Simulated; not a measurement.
# Se2ZnCo2, revPBE: a self-consistent calculation at fixed positions

Program: an electronic-structure code (development build), plane waves with its own PAW datasets. The cell is a known structure type with other elements put in, then strained and with its atoms displaced. It was generated, and needn't be a real material.

## Input

Lengths are in Å, energies in eV and positions fractional. Keys for the starting density, mixing and convergence are left out.

```yaml
crystal:
  lattice:
    - [-0.015456, 3.544783, -0.027399]
    - [3.844443, -0.015456, 0.047961]
    - [1.831765, 1.811925, -6.0065]
  atoms:
    - { symbol: Se, position: [0.376457, 0.382187, 0.26573] }
    - { symbol: Se, position: [0.654532, 0.644328, 0.729285] }
    - { symbol: Zn, position: [0.967669, 0.979549, 0.014412] }
    - { symbol: Co, position: [0.727488, 0.255553, 0.506684] }
    - { symbol: Co, position: [0.240096, 0.771644, 0.515416] }
kpoints:
  mp_grid: { grid: [5, 5, 3], shift: [0.5, 0.5, 0.5] }
magnetization:
  spin_polarized: false
scf:
  occupations: { method: cold, width: 0.221 }
  lower_state_search: "off"
hamiltonian:
  pseudopotentials: { kind: paw }
  xc: revpbe
basis:
  ecutwfc: 420
```

## Result

- Free energy: -24528.3855 eV per cell, -4905.6771 eV per atom (its zero depends on the PAW datasets)
- Energy extrapolated to zero smearing: -24528.3730 eV per cell
- Valence electrons: 78
- k-points at the start of the run: 38
- Spin: not polarised

Electrons near each atom are the smooth valence density's integral over a sphere (radii in Å: Se 1.40, Zn 1.40, Co 1.39). The spheres may overlap, only waves up to 11 Å⁻¹ are summed, and the values aren't ionic charges.

| Atom | Electrons |
|---|---|
| Se 1 | 15.25 |
| Se 2 | 15.47 |
| Zn 3 | 10.91 |
| Co 4 | 17.11 |
| Co 5 | 17.23 |

Long-wave Fourier components of the smooth valence density, as its integral over the cell times exp(-iG·r), in electrons:

| h k l | d, Å | Re | Im |
|---|---|---|---|
| 0 0 1 | 6.015 | -23.7 | 1.14 |
| 0 1 0 | 3.689 | -5.86 | 2.45 |
| 0 1 1 | 3.634 | -8.57 | 1.74 |
| 1 0 1 | 3.414 | -5.31 | 2.39 |
| 1 0 0 | 3.386 | -7.15 | 3.14 |
| 0 0 2 | 3.007 | 12.1 | -5.70 |
| 0 1 -1 | 2.812 | 24.1 | 0.12 |
| 0 1 2 | 2.739 | 27.3 | -1.87 |
| 1 0 2 | 2.676 | 21.6 | -0.80 |
| 1 0 -1 | 2.635 | 24.1 | 0.43 |
| 1 -1 0 | 2.616 | 4.50 | -4.07 |
| 1 1 1 | 2.595 | 3.78 | -0.16 |
| 1 -1 1 | 2.425 | 28.3 | 2.53 |
| 1 1 0 | 2.388 | 26.6 | 3.18 |

This state isn't known to be the ground state.
